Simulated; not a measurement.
# K2N6, a composed functional: a self-consistent calculation at fixed positions

Program: an electronic-structure code (development build), plane waves with its own PAW datasets. The cell is a known structure type with other elements put in, at an estimated volume. It was generated, and needn't be a real material.

## Input

Lengths are in Å, energies in eV and positions fractional. Keys for the starting density, mixing and convergence are left out.

```yaml
crystal:
  lattice:
    - [5.06661, 0.0, 0.0]
    - [0.0, 5.06661, 0.0]
    - [0.0, 0.0, 5.06661]
  atoms:
    - { symbol: K, position: [0.0, 0.0, 0.0] }
    - { symbol: K, position: [0.5, 0.5, 0.5] }
    - { symbol: "N", position: [0.25, 0.0, 0.5] }
    - { symbol: "N", position: [0.5, 0.75, 0.0] }
    - { symbol: "N", position: [0.75, 0.0, 0.5] }
    - { symbol: "N", position: [0.5, 0.25, 0.0] }
    - { symbol: "N", position: [0.0, 0.5, 0.75] }
    - { symbol: "N", position: [0.0, 0.5, 0.25] }
kpoints:
  mp_grid: { grid: [4, 4, 4], shift: [0.0, 0.0, 0.0] }
magnetization:
  spin_polarized: false
scf:
  occupations: { method: fermi_dirac }
  lower_state_search: "off"
hamiltonian:
  pseudopotentials: { kind: paw }
  xc: { exchange: r2scan, correlation: pbe }
basis:
  ecutwfc: 500
```

## Result

- Free energy: -5362.2437 eV per cell, -670.2805 eV per atom (its zero depends on the PAW datasets)
- Energy extrapolated to zero smearing: -5362.0268 eV per cell
- Valence electrons: 48
- k-points at the start of the run: 10
- Spin: not polarised

Electrons near each atom are the smooth valence density's integral over a sphere (radii in Å: K 1.40, N 1.02). The spheres may overlap, only waves up to 11 Å⁻¹ are summed, and the values aren't ionic charges.

| Atom | Electrons |
|---|---|
| K 1 | 7.93 |
| K 2 | 7.93 |
| N 3 | 4.09 |
| N 4 | 4.09 |
| N 5 | 4.09 |
| N 6 | 4.09 |
| N 7 | 4.09 |
| N 8 | 4.09 |

Long-wave Fourier components of the smooth valence density, as the integral over the cell of the density times exp(-iG·r), in electrons:

| h k l | d, Å | Re | Im |
|---|---|---|---|
| 0 1 1 | 3.583 | 4.41 | 0.00 |
| 0 1 -1 | 3.583 | 4.41 | 0.00 |
| 1 0 1 | 3.583 | 4.41 | 0.00 |
| 1 0 -1 | 3.583 | 4.41 | 0.00 |
| 1 1 0 | 3.583 | 4.41 | 0.00 |
| 1 -1 0 | 3.583 | 4.41 | 0.00 |
| 0 0 2 | 2.533 | 13.7 | 0.00 |
| 0 2 0 | 2.533 | 13.7 | 0.00 |
| 2 0 0 | 2.533 | 13.7 | 0.00 |
| 0 1 2 | 2.266 | 9.07 | 0.00 |
| 0 1 -2 | 2.266 | 9.07 | 0.00 |
| 0 2 1 | 2.266 | -9.07 | 0.00 |
| 0 2 -1 | 2.266 | -9.07 | 0.00 |
| 1 0 2 | 2.266 | -9.07 | 0.00 |

This state isn't known to be the ground state.
